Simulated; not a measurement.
# Sr2H2Br2, HSE06: a self-consistent calculation at fixed positions

Program: an electronic-structure code (development build), plane waves with its own PAW datasets. The cell is a known structure type with other elements put in, at an estimated volume. It was generated, and needn't be a real material.

## Input

Lengths are in Å, energies in eV and positions fractional. Keys for the starting density, mixing and convergence are left out.

```yaml
crystal:
  lattice:
    - [4.177671, 0.0, 0.0]
    - [0.0, 4.177671, 0.0]
    - [0.0, 0.0, 8.076257]
  atoms:
    - { symbol: Sr, position: [0.0, 0.5, 0.2] }
    - { symbol: Sr, position: [0.5, 0.0, 0.8] }
    - { symbol: H, position: [0.0, 0.0, 0.0] }
    - { symbol: H, position: [0.5, 0.5, 0.0] }
    - { symbol: Br, position: [0.0, 0.5, 0.7] }
    - { symbol: Br, position: [0.5, 0.0, 0.3] }
kpoints:
  mp_grid: { grid: [3, 3, 1], shift: [0, 0, 0] }
magnetization:
  spin_polarized: false
scf:
  occupations: { method: fermi_dirac }
hamiltonian:
  pseudopotentials: { kind: paw }
  xc: hse06
basis:
  ecutwfc: 420
```

## Result

The hybrid ran on the mesh above. Its free energy and density were then corrected to a 4×4×3 mesh, by adding the change that a PBE run showed between the two meshes.

- Free energy: -12703.7379 eV per cell, -2117.2897 eV per atom (its zero depends on the PAW datasets)
- Valence electrons: 36
- k-points at the start of the run: 3
- Spin: not polarised

Electrons near each atom are the smooth valence density's integral over a sphere (radii in Å: Sr 1.40, H 0.66, Br 1.40). The spheres may overlap, only waves up to 11 Å⁻¹ are summed, and the values aren't ionic charges.

| Atom | Electrons |
|---|---|
| Sr 1 | 7.98 |
| Sr 2 | 7.98 |
| H 3 | 0.63 |
| H 4 | 0.63 |
| Br 5 | 6.18 |
| Br 6 | 6.18 |

Long-wave Fourier components of the smooth valence density, as its integral over the cell times exp(-iG·r), in electrons:

| h k l | d, Å | Re | Im |
|---|---|---|---|
| 0 0 1 | 8.076 | 3.65 | 0.00 |
| 0 0 2 | 4.038 | -15.0 | 0.00 |
| 0 1 1 | 3.711 | 0.00 | 3.25 |
| 0 1 -1 | 3.711 | 0.00 | -3.25 |
| 1 0 1 | 3.711 | 0.00 | -3.25 |
| 1 0 -1 | 3.711 | 0.00 | 3.25 |
| 1 1 0 | 2.954 | -13.0 | 0.00 |
| 1 -1 0 | 2.954 | -13.0 | 0.00 |
| 0 1 2 | 2.904 | 0.00 | 8.46 |
| 0 1 -2 | 2.904 | 0.00 | -8.46 |
| 1 0 2 | 2.904 | 0.00 | -8.46 |
| 1 0 -2 | 2.904 | 0.00 | 8.46 |
| 1 1 1 | 2.774 | 0.47 | 0.00 |
| 1 1 -1 | 2.774 | 0.47 | 0.00 |

This state isn't known to be the ground state.
